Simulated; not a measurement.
# TmS3, LDA: a self-consistent calculation at fixed positions

Program: an electronic-structure code (development build), plane waves with its own PAW datasets. The cell is a known structure type with other elements put in, then strained and with its atoms displaced. It was generated, and needn't be a real material.

## Input

Lengths are in Å, energies in eV and positions fractional. Keys for the starting density, mixing and convergence are left out.

```yaml
crystal:
  lattice:
    - [4.472909, 0.002703, 0.001963]
    - [0.002703, 4.458557, -0.011308]
    - [0.001963, -0.011308, 4.480673]
  atoms:
    - { symbol: Tm, position: [0.985788, 0.001547, 0.006279] }
    - { symbol: S, position: [0.997788, 0.523487, 0.503461] }
    - { symbol: S, position: [0.511781, 0.995185, 0.505761] }
    - { symbol: S, position: [0.504224, 0.538645, 0.025481] }
kpoints:
  mp_grid: { grid: [4, 4, 4], shift: [0.5, 0.5, 0.0] }
magnetization:
  spin_polarized: false
scf:
  occupations: { method: fermi_dirac }
  lower_state_search: "off"
hamiltonian:
  pseudopotentials: { kind: paw }
  xc: lda
basis:
  ecutwfc: 420
```

## Result

- Free energy: -15292.3966 eV per cell, -3823.0991 eV per atom (its zero depends on the PAW datasets)
- Energy extrapolated to zero smearing: -15292.1659 eV per cell
- Valence electrons: 41
- k-points at the start of the run: 32
- Spin: not polarised

Electrons near each atom are the smooth valence density's integral over a sphere (radii in Å: Tm 1.40, S 1.32). The spheres may overlap, only waves up to 11 Å⁻¹ are summed, and the values aren't ionic charges.

| Atom | Electrons |
|---|---|
| Tm 1 | 20.67 |
| S 2 | 4.98 |
| S 3 | 4.97 |
| S 4 | 4.97 |

Long-wave Fourier components of the smooth valence density, as its integral over the cell times exp(-iG·r), in electrons:

| h k l | d, Å | Re | Im |
|---|---|---|---|
| 0 0 1 | 4.481 | 14.6 | -1.15 |
| 1 0 0 | 4.473 | 14.6 | 2.16 |
| 0 1 0 | 4.458 | 14.8 | 1.54 |
| 0 1 -1 | 3.168 | 13.4 | 0.23 |
| 1 0 1 | 3.167 | 13.4 | 1.05 |
| 1 0 -1 | 3.164 | 13.2 | 1.53 |
| 1 1 0 | 3.160 | 13.2 | 1.10 |
| 1 -1 0 | 3.156 | 13.3 | 2.02 |
| 0 1 1 | 3.152 | 13.5 | -0.12 |
| 1 1 -1 | 2.586 | 19.8 | 1.27 |
| 1 -1 1 | 2.585 | 19.9 | 0.97 |
| 1 1 1 | 2.579 | 19.7 | -0.64 |
| 1 -1 -1 | 2.575 | 19.6 | 2.87 |
| 0 0 2 | 2.240 | 16.5 | -1.56 |

This state isn't known to be the ground state.
